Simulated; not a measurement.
# Bi2Se2Te, PBE: a self-consistent calculation at fixed positions

Program: an electronic-structure code (development build), plane waves with its own PAW datasets. The cell matches entry 9004849 of the Crystallography Open Database, at 0.993 times its volume per atom.

## Input

Lengths are in Å, energies in eV and positions fractional. Keys for the starting density, mixing and convergence are left out.

```yaml
crystal:
  lattice:
    - [4.172849, 0.0, 0.0]
    - [-2.086424, 3.613799, 0.0]
    - [-2.086424, 1.2046, 9.68876]
  atoms:
    - { symbol: Bi, position: [0.39806, 0.60194, 0.19418] }
    - { symbol: Bi, position: [0.60194, 0.39806, 0.80582] }
    - { symbol: Se, position: [0.2116, 0.7884, 0.6348] }
    - { symbol: Se, position: [0.7884, 0.2116, 0.3652] }
    - { symbol: Te, position: [0.0, 0.0, 0.0] }
kpoints:
  mp_grid: { grid: [5, 5, 2], shift: [0.0, 0.0, 0.5] }
magnetization:
  spin_polarized: false
scf:
  occupations: { method: fermi_dirac }
  lower_state_search: "off"
hamiltonian:
  pseudopotentials: { kind: paw }
  xc: pbe
basis:
  ecutwfc: 420
```

## Result

- Free energy: -42712.2724 eV per cell, -8542.4545 eV per atom (its zero depends on the PAW datasets)
- Energy extrapolated to zero smearing: -42712.2715 eV per cell
- Valence electrons: 78
- k-points at the start of the run: 15
- Spin: not polarised

Electrons near each atom are the smooth valence density's integral over a sphere (radii in Å: Bi 1.40, Se 1.40, Te 1.40). The spheres may overlap, only waves up to 11 Å⁻¹ are summed, and the values aren't ionic charges.

| Atom | Electrons |
|---|---|
| Bi 1 | 12.73 |
| Bi 2 | 12.73 |
| Se 3 | 14.83 |
| Se 4 | 14.83 |
| Te 5 | 14.24 |

Long-wave Fourier components of the smooth valence density, as its integral over the cell times exp(-iG·r), in electrons:

| h k l | d, Å | Re | Im |
|---|---|---|---|
| 0 0 1 | 9.689 | 4.23 | 0.00 |
| 0 0 2 | 4.844 | -7.83 | 0.00 |
| 1 0 0 | 3.586 | 1.69 | 0.00 |
| 0 1 0 | 3.586 | 1.69 | 0.00 |
| 1 -1 -1 | 3.586 | 1.69 | 0.00 |
| 1 0 -1 | 3.507 | -5.31 | 0.00 |
| 0 1 1 | 3.507 | -5.31 | 0.00 |
| 1 -1 0 | 3.507 | -5.31 | 0.00 |
| 0 1 -1 | 3.236 | 8.85 | 0.00 |
| 1 0 1 | 3.236 | 8.85 | 0.00 |
| 1 -1 -2 | 3.236 | 8.85 | 0.00 |
| 0 0 3 | 3.230 | 14.1 | 0.00 |
| 0 1 2 | 3.069 | 46.2 | 0.00 |
| 1 0 -2 | 3.069 | 46.2 | 0.00 |

This state isn't known to be the ground state.
